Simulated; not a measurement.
# Ca2Ti2O6, PBE +U: a self-consistent calculation at fixed positions

Program: an electronic-structure code (development build), plane waves with its own PAW datasets. The cell matches entry 1011211 of the Crystallography Open Database, at 1.005 times its volume per atom.

## Input

Lengths are in Å, energies in eV and positions fractional. Keys for the starting density, mixing and convergence are left out.

```yaml
crystal:
  lattice:
    - [7.60346184, 0.0, 0.0]
    - [0.0, 3.80173092, 0.0]
    - [0.0, 0.0, 3.80173092]
  atoms:
    - { symbol: Ca, position: [0.0, 0.0, 0.0] }
    - { symbol: Ca, position: [0.5, 0.0, 0.0] }
    - { symbol: Ti, position: [0.25, 0.5, 0.5] }
    - { symbol: Ti, position: [0.75, 0.5, 0.5] }
    - { symbol: O, position: [0.25, 0.5, 0.0] }
    - { symbol: O, position: [0.75, 0.5, 0.0] }
    - { symbol: O, position: [0.0, 0.5, 0.5] }
    - { symbol: O, position: [0.5, 0.5, 0.5] }
    - { symbol: O, position: [0.25, 0.0, 0.5] }
    - { symbol: O, position: [0.75, 0.0, 0.5] }
kpoints:
  mp_grid: { grid: [3, 5, 5], shift: [0.0, 0.5, 0.5] }
magnetization:
  spin_polarized: true
scf:
  occupations: { method: fermi_dirac }
hamiltonian:
  pseudopotentials: { kind: paw }
  xc: pbe
  hubbard:
    projectors: all-electron-ortho-atomic
    sites: [{ species: Ti, l: d, u_eff: 3.75 }]
basis:
  ecutwfc: 420
```

## Result

- Free energy: -12046.7630 eV per cell, -1204.6763 eV per atom (its zero depends on the PAW datasets)
- Energy extrapolated to zero smearing: -12046.7630 eV per cell
- Valence electrons: 80
- k-points at the start of the run: 12
- Spin: collinear, with every site's spin moment under 0.01 μB

Electrons near each atom are the smooth valence density's integral over a sphere (radii in Å: Ca 1.40, Ti 1.40, O 0.95). The spheres may overlap, only waves up to 11 Å⁻¹ are summed, and the values aren't ionic charges.

| Atom | Electrons |
|---|---|
| Ca 1 | 8.39 |
| Ca 2 | 8.39 |
| Ti 3 | 12.52 |
| Ti 4 | 12.52 |
| O 5 | 5.80 |
| O 6 | 5.80 |
| O 7 | 5.80 |
| O 8 | 5.80 |
| O 9 | 5.80 |
| O 10 | 5.80 |

Long-wave Fourier components of the smooth valence density, as its integral over the cell times exp(-iG·r), in electrons:

| h k l | d, Å | Re | Im |
|---|---|---|---|
| 0 0 1 | 3.802 | -13.6 | 0.00 |
| 0 1 0 | 3.802 | -13.6 | 0.00 |
| 2 0 0 | 3.802 | -13.6 | 0.00 |
| 0 1 1 | 2.688 | 14.7 | 0.00 |
| 0 1 -1 | 2.688 | 14.7 | 0.00 |
| 2 0 1 | 2.688 | 14.7 | 0.00 |
| 2 0 -1 | 2.688 | 14.7 | 0.00 |
| 2 1 0 | 2.688 | 14.7 | 0.00 |
| 2 -1 0 | 2.688 | 14.7 | 0.00 |
| 2 1 1 | 2.195 | 18.2 | 0.00 |
| 2 1 -1 | 2.195 | 18.2 | 0.00 |
| 2 -1 1 | 2.195 | 18.2 | 0.00 |
| 2 -1 -1 | 2.195 | 18.2 | 0.00 |
| 0 0 2 | 1.901 | 32.5 | 0.00 |

This state isn't known to be the ground state.
